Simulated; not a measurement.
# BPd3Nd, revPBE with spin-orbit coupling: a self-consistent calculation at fixed positions

Program: an electronic-structure code (development build), plane waves with its own PAW datasets. The cell is strained, with displaced atoms. It was generated, and needn't be a real material.

## Input

Lengths are in Å, energies in eV and positions fractional. Keys for the starting density, mixing and convergence are left out.

```yaml
crystal:
  lattice:
    - [4.023812, -0.018122, -0.04978]
    - [-0.018122, 4.065988, -0.070049]
    - [-0.04978, -0.070049, 4.106306]
  atoms:
    - { symbol: B, position: [0.500293, 0.507302, 0.491437] }
    - { symbol: Pd, position: [0.993348, 0.504911, 0.509359], spin: 1, spin_axis: [-0.3638, -0.12278, -0.92335] }
    - { symbol: Pd, position: [0.475583, 0.014082, 0.469784], spin: 1, spin_axis: [-0.3638, -0.12278, -0.92335] }
    - { symbol: Pd, position: [0.495003, 0.493123, 0.003304], spin: 1, spin_axis: [-0.3638, -0.12278, -0.92335] }
    - { symbol: Nd, position: [0.960709, 0.016546, 5.9e-05], spin: 3, spin_axis: [-0.3638, -0.12278, -0.92335] }
kpoints:
  mp_grid: { grid: [5, 5, 5], shift: [0.5, 0.5, 0.0] }
magnetization:
  noncollinear: true
  spin_orbit: true
scf:
  occupations: { method: fermi_dirac }
hamiltonian:
  pseudopotentials: { kind: paw_fr }
  xc: revpbe
basis:
  ecutwfc: 420
```

## Result

- Free energy: -28443.6172 eV per cell, -5688.7234 eV per atom (its zero depends on the PAW datasets)
- Energy extrapolated to zero smearing: -28443.5199 eV per cell
- Valence electrons: 71
- k-points at the start of the run: 125
- Spin: spinor wavefunctions
- Total spin moment of the cell: about (0.0, -3.0, 1.1) μB

Electrons near each atom are the smooth valence density's integral over a sphere (radii in Å: B 1.15, Pd 1.40, Nd 1.40). The spheres may overlap, only waves up to 11 Å⁻¹ are summed, and the values aren't ionic charges. The spin moments are the program's own, under a smooth weight round each atom that overlaps its neighbours', so an atom can show some of a neighbour's spin and they needn't add up to the total.

| Atom | Electrons | Spin moment (x, y, z), μB |
|---|---|---|
| B 1 | 3.71 | 0.00, 0.01, -0.01 |
| Pd 2 | 17.90 | 0.00, 0.00, 0.00 |
| Pd 3 | 17.89 | 0.00, 0.00, 0.00 |
| Pd 4 | 17.87 | 0.00, -0.01, 0.00 |
| Nd 5 | 11.89 | 0.03, -2.70, 0.99 |

Long-wave Fourier components of the smooth valence density, as its integral over the cell times exp(-iG·r), in electrons:

| h k l | d, Å | Re | Im |
|---|---|---|---|
| 0 0 1 | 4.104 | -6.75 | -2.25 |
| 0 1 0 | 4.064 | -7.10 | -2.27 |
| 1 0 0 | 4.023 | -7.12 | 0.21 |
| 0 1 -1 | 2.939 | -3.28 | 1.94 |
| 1 0 -1 | 2.909 | -3.84 | -0.68 |
| 1 -1 0 | 2.873 | -3.75 | -1.45 |
| 1 1 0 | 2.845 | -3.81 | 0.80 |
| 0 1 1 | 2.839 | -3.77 | -3.01 |
| 1 0 1 | 2.838 | -4.58 | 5.39 |
| 1 1 -1 | 2.385 | 31.5 | 1.14 |
| 1 -1 1 | 2.361 | 30.2 | 5.16 |
| 1 -1 -1 | 2.346 | 30.7 | 3.33 |
| 1 1 1 | 2.294 | 29.9 | 2.90 |
| 0 0 2 | 2.052 | 26.3 | 1.68 |

This state isn't known to be the ground state. An open f shell has many self-consistent states, and a run often ends in a higher one.
